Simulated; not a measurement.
# K3GaF6, PBE: a self-consistent calculation at fixed positions

Program: an electronic-structure code (development build), plane waves with its own PAW datasets. The cell is strained, with displaced atoms. It was generated, and needn't be a real material.

## Input

Lengths are in Å, energies in eV and positions fractional. Keys for the starting density, mixing and convergence are left out.

```yaml
crystal:
  lattice:
    - [0.075966, 4.45395, 4.366064]
    - [4.290691, 0.087328, 4.354702]
    - [4.300023, 4.451921, 0.077995]
  atoms:
    - { symbol: K, position: [0.260905, 0.243547, 0.235958] }
    - { symbol: K, position: [0.756608, 0.750778, 0.73911] }
    - { symbol: K, position: [0.015792, 0.992605, 0.995714] }
    - { symbol: Ga, position: [0.503185, 0.494692, 0.503992] }
    - { symbol: F, position: [0.721801, 0.272407, 0.285864] }
    - { symbol: F, position: [0.299717, 0.68834, 0.297703] }
    - { symbol: F, position: [0.28279, 0.698819, 0.715744] }
    - { symbol: F, position: [0.704012, 0.290219, 0.721107] }
    - { symbol: F, position: [0.291033, 0.293066, 0.711472] }
    - { symbol: F, position: [0.706688, 0.713877, 0.291479] }
kpoints:
  mp_grid: { grid: [4, 4, 4], shift: [0.5, 0.0, 0.5] }
magnetization:
  spin_polarized: false
scf:
  occupations: { method: fermi_dirac }
  lower_state_search: "off"
hamiltonian:
  pseudopotentials: { kind: paw }
  xc: pbe
basis:
  ecutwfc: 420
```

## Result

- Free energy: -13256.9749 eV per cell, -1325.6975 eV per atom (its zero depends on the PAW datasets)
- Energy extrapolated to zero smearing: -13256.9749 eV per cell
- Valence electrons: 82
- k-points at the start of the run: 32
- Spin: not polarised

Electrons near each atom are the smooth valence density's integral over a sphere (radii in Å: K 1.40, Ga 1.40, F 0.96). The spheres may overlap, only waves up to 11 Å⁻¹ are summed, and the values aren't ionic charges.

| Atom | Electrons |
|---|---|
| K 1 | 7.81 |
| K 2 | 7.81 |
| K 3 | 7.94 |
| Ga 4 | 14.41 |
| F 5 | 6.75 |
| F 6 | 6.77 |
| F 7 | 6.79 |
| F 8 | 6.75 |
| F 9 | 6.78 |
| F 10 | 6.75 |

Long-wave Fourier components of the smooth valence density, as its integral over the cell times exp(-iG·r), in electrons:

| h k l | d, Å | Re | Im |
|---|---|---|---|
| 1 1 1 | 5.090 | -13.8 | -0.22 |
| 1 0 0 | 4.971 | -13.9 | -0.40 |
| 0 0 1 | 4.970 | -12.9 | 0.69 |
| 0 1 0 | 4.957 | -13.9 | -0.52 |
| 1 0 1 | 4.408 | 18.6 | -0.75 |
| 1 1 0 | 4.320 | 18.3 | 2.12 |
| 0 1 1 | 4.256 | 17.9 | -1.94 |
| 2 1 1 | 3.117 | 16.4 | -0.14 |
| 1 1 2 | 3.092 | 15.8 | 0.51 |
| 1 2 1 | 3.055 | 16.0 | 0.48 |
| 0 1 -1 | 3.055 | 16.3 | 0.00 |
| 1 -1 0 | 3.033 | 16.2 | 0.14 |
| 1 0 -1 | 3.009 | 15.3 | -1.49 |
| 2 1 2 | 2.678 | -2.39 | -0.56 |

This state isn't known to be the ground state.
